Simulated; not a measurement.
# LuNaSe2, a composed functional: a self-consistent calculation at fixed positions

Program: an electronic-structure code (development build), plane waves with its own PAW datasets. The cell is a known structure type with other elements put in, at an estimated volume. It was generated, and needn't be a real material.

## Input

Lengths are in Å, energies in eV and positions fractional. Keys for the starting density, mixing and convergence are left out.

```yaml
crystal:
  lattice:
    - [3.836375, 0.0, 0.0]
    - [-1.918188, 3.322404, 0.0]
    - [-1.918188, 1.107468, 7.082411]
  atoms:
    - { symbol: Lu, position: [0.5, 0.5, 0.5] }
    - { symbol: Na, position: [0.0, 0.0, 0.0] }
    - { symbol: Se, position: [0.23369, 0.76631, 0.70107] }
    - { symbol: Se, position: [0.76631, 0.23369, 0.29893] }
kpoints:
  mp_grid: { grid: [6, 6, 3], shift: [0.5, 0.5, 0.5] }
magnetization:
  spin_polarized: false
scf:
  occupations: { method: fermi_dirac }
  lower_state_search: "off"
hamiltonian:
  pseudopotentials: { kind: paw }
  xc:
    exchange: { pbe: { weight: 1.0, kappa: 0.959, mu: 0.2489 } }
    correlation: { pbe: { weight: 1.0, beta: 0.0499 } }
basis:
  ecutwfc: 420
```

## Result

- Free energy: -27268.9297 eV per cell, -6817.2324 eV per atom (its zero depends on the PAW datasets)
- Energy extrapolated to zero smearing: -27268.9297 eV per cell
- Valence electrons: 66
- k-points at the start of the run: 33
- Spin: not polarised

Electrons near each atom are the smooth valence density's integral over a sphere (radii in Å: Lu 1.40, Na 1.40, Se 1.40). The spheres may overlap, only waves up to 11 Å⁻¹ are summed, and the values aren't ionic charges.

| Atom | Electrons |
|---|---|
| Lu 1 | 23.18 |
| Na 2 | 8.22 |
| Se 3 | 15.34 |
| Se 4 | 15.34 |

Long-wave Fourier components of the smooth valence density, as its integral over the cell times exp(-iG·r), in electrons:

| h k l | d, Å | Re | Im |
|---|---|---|---|
| 0 0 1 | 7.082 | -23.7 | 0.00 |
| 0 0 2 | 3.541 | 5.99 | 0.00 |
| 1 0 0 | 3.283 | -8.80 | 0.00 |
| 0 1 0 | 3.283 | -8.80 | 0.00 |
| 1 -1 -1 | 3.283 | -8.80 | 0.00 |
| 0 1 1 | 3.171 | 2.27 | 0.00 |
| 1 0 -1 | 3.171 | 2.27 | 0.00 |
| 1 -1 0 | 3.171 | 2.27 | 0.00 |
| 1 0 1 | 2.817 | 42.3 | 0.00 |
| 0 1 -1 | 2.817 | 42.3 | 0.00 |
| 1 -1 -2 | 2.817 | 42.3 | 0.00 |
| 0 1 2 | 2.617 | 0.24 | 0.00 |
| 1 0 -2 | 2.617 | 0.24 | 0.00 |
| 1 -1 1 | 2.617 | 0.24 | 0.00 |

This state isn't known to be the ground state.
